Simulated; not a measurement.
# BrH3Ba2, PBE: a self-consistent calculation at fixed positions

Program: an electronic-structure code (development build), plane waves with its own PAW datasets. The cell is strained, with displaced atoms. It was generated, and needn't be a real material.

## Input

Lengths are in Å, energies in eV and positions fractional. Keys for the starting density, mixing and convergence are left out.

```yaml
crystal:
  lattice:
    - [2.286556, 3.855637, 0.009301]
    - [-2.301096, 3.864032, -0.007243]
    - [0.028054, 0.002015, 7.8209]
  atoms:
    - { symbol: Br, position: [0.977968, 0.002305, 0.500052] }
    - { symbol: H, position: [0.341568, 0.322614, 0.138751] }
    - { symbol: H, position: [0.646545, 0.685752, 0.852606] }
    - { symbol: H, position: [0.997446, 0.00516, 0.994569] }
    - { symbol: Ba, position: [0.313151, 0.348715, 0.808114] }
    - { symbol: Ba, position: [0.674962, 0.663725, 0.198387] }
kpoints:
  mp_grid: { grid: [5, 5, 3], shift: [0.5, 0.5, 0.5] }
magnetization:
  spin_polarized: false
scf:
  occupations: { method: fermi_dirac }
  lower_state_search: "off"
hamiltonian:
  pseudopotentials: { kind: paw }
  xc: pbe
basis:
  ecutwfc: 420
```

## Result

- Free energy: -14735.7664 eV per cell, -2455.9611 eV per atom (its zero depends on the PAW datasets)
- Energy extrapolated to zero smearing: -14735.7664 eV per cell
- Valence electrons: 30
- k-points at the start of the run: 38
- Spin: not polarised

Electrons near each atom are the smooth valence density's integral over a sphere (radii in Å: Br 1.40, H 0.66, Ba 1.40). The spheres may overlap, only waves up to 11 Å⁻¹ are summed, and the values aren't ionic charges.

| Atom | Electrons |
|---|---|
| Br 1 | 6.09 |
| H 2 | 0.65 |
| H 3 | 0.64 |
| H 4 | 0.59 |
| Ba 5 | 7.34 |
| Ba 6 | 7.33 |

Long-wave Fourier components of the smooth valence density, as the integral over the cell of the density times exp(-iG·r), in electrons:

| h k l | d, Å | Re | Im |
|---|---|---|---|
| 0 0 1 | 7.821 | 1.73 | -0.03 |
| 0 1 0 | 3.950 | -1.18 | 0.15 |
| 1 0 0 | 3.937 | -0.22 | 0.41 |
| 0 0 2 | 3.910 | -3.06 | 0.37 |
| 1 1 0 | 3.860 | -1.14 | 0.51 |
| 0 1 -1 | 3.534 | -10.7 | 0.12 |
| 1 0 1 | 3.526 | 1.66 | -0.49 |
| 0 1 1 | 3.518 | 0.67 | -0.27 |
| 1 0 -1 | 3.508 | -11.0 | -1.03 |
| 1 1 1 | 3.462 | -10.5 | -0.23 |
| 1 1 -1 | 3.461 | 0.83 | -0.36 |
| 0 1 -2 | 2.787 | 4.14 | -0.23 |
| 1 0 2 | 2.784 | 7.50 | 0.30 |
| 0 1 2 | 2.771 | 7.58 | -0.48 |

This state isn't known to be the ground state.
